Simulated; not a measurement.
# Sm, PBE: a self-consistent calculation at fixed positions

Program: an electronic-structure code (development build), plane waves with its own PAW datasets. The cell is a known structure type with other elements put in, at an estimated volume. It was generated, and needn't be a real material.

## Input

Lengths are in Å, energies in eV and positions fractional. Keys for the starting density, mixing and convergence are left out.

```yaml
crystal:
  lattice:
    - [-2.0082, 2.0082, 2.0082]
    - [2.0082, -2.0082, 2.0082]
    - [2.0082, 2.0082, -2.0082]
  atoms:
    - { symbol: Sm, position: [0.0, 0.0, 0.0] }
kpoints:
  mp_grid: { grid: [6, 6, 6], shift: [0.0, 0.0, 0.0] }
magnetization:
  spin_polarized: false
scf:
  occupations: { method: cold, width: 0.2042 }
  lower_state_search: "off"
hamiltonian:
  pseudopotentials: { kind: paw }
  xc: pbe
basis:
  ecutwfc: 420
```

## Result

- Free energy: -8239.6781 eV per cell, -8239.6781 eV per atom (its zero depends on the PAW datasets)
- Energy extrapolated to zero smearing: -8239.6176 eV per cell
- Valence electrons: 16
- k-points at the start of the run: 16
- Spin: not polarised

Electrons near each atom are the smooth valence density's integral over a sphere (radii in Å: Sm 1.40). The spheres may overlap, only waves up to 11 Å⁻¹ are summed, and the values aren't ionic charges.

| Atom | Electrons |
|---|---|
| Sm 1 | 13.74 |

Long-wave Fourier components of the smooth valence density, as its integral over the cell times exp(-iG·r), in electrons:

| h k l | d, Å | Re | Im |
|---|---|---|---|
| 0 0 1 | 2.840 | 8.16 | 0.00 |
| 0 1 0 | 2.840 | 8.16 | 0.00 |
| 0 1 -1 | 2.840 | 8.16 | 0.00 |
| 1 0 0 | 2.840 | 8.16 | 0.00 |
| 1 0 -1 | 2.840 | 8.16 | 0.00 |
| 1 -1 0 | 2.840 | 8.16 | 0.00 |
| 1 1 -1 | 2.008 | 5.25 | 0.00 |
| 1 -1 1 | 2.008 | 5.25 | 0.00 |
| 1 -1 -1 | 2.008 | 5.25 | 0.00 |
| 0 1 1 | 1.640 | 3.35 | 0.00 |
| 0 1 -2 | 1.640 | 3.35 | 0.00 |
| 0 2 -1 | 1.640 | 3.35 | 0.00 |
| 1 0 1 | 1.640 | 3.35 | 0.00 |
| 1 0 -2 | 1.640 | 3.35 | 0.00 |

This state isn't known to be the ground state.
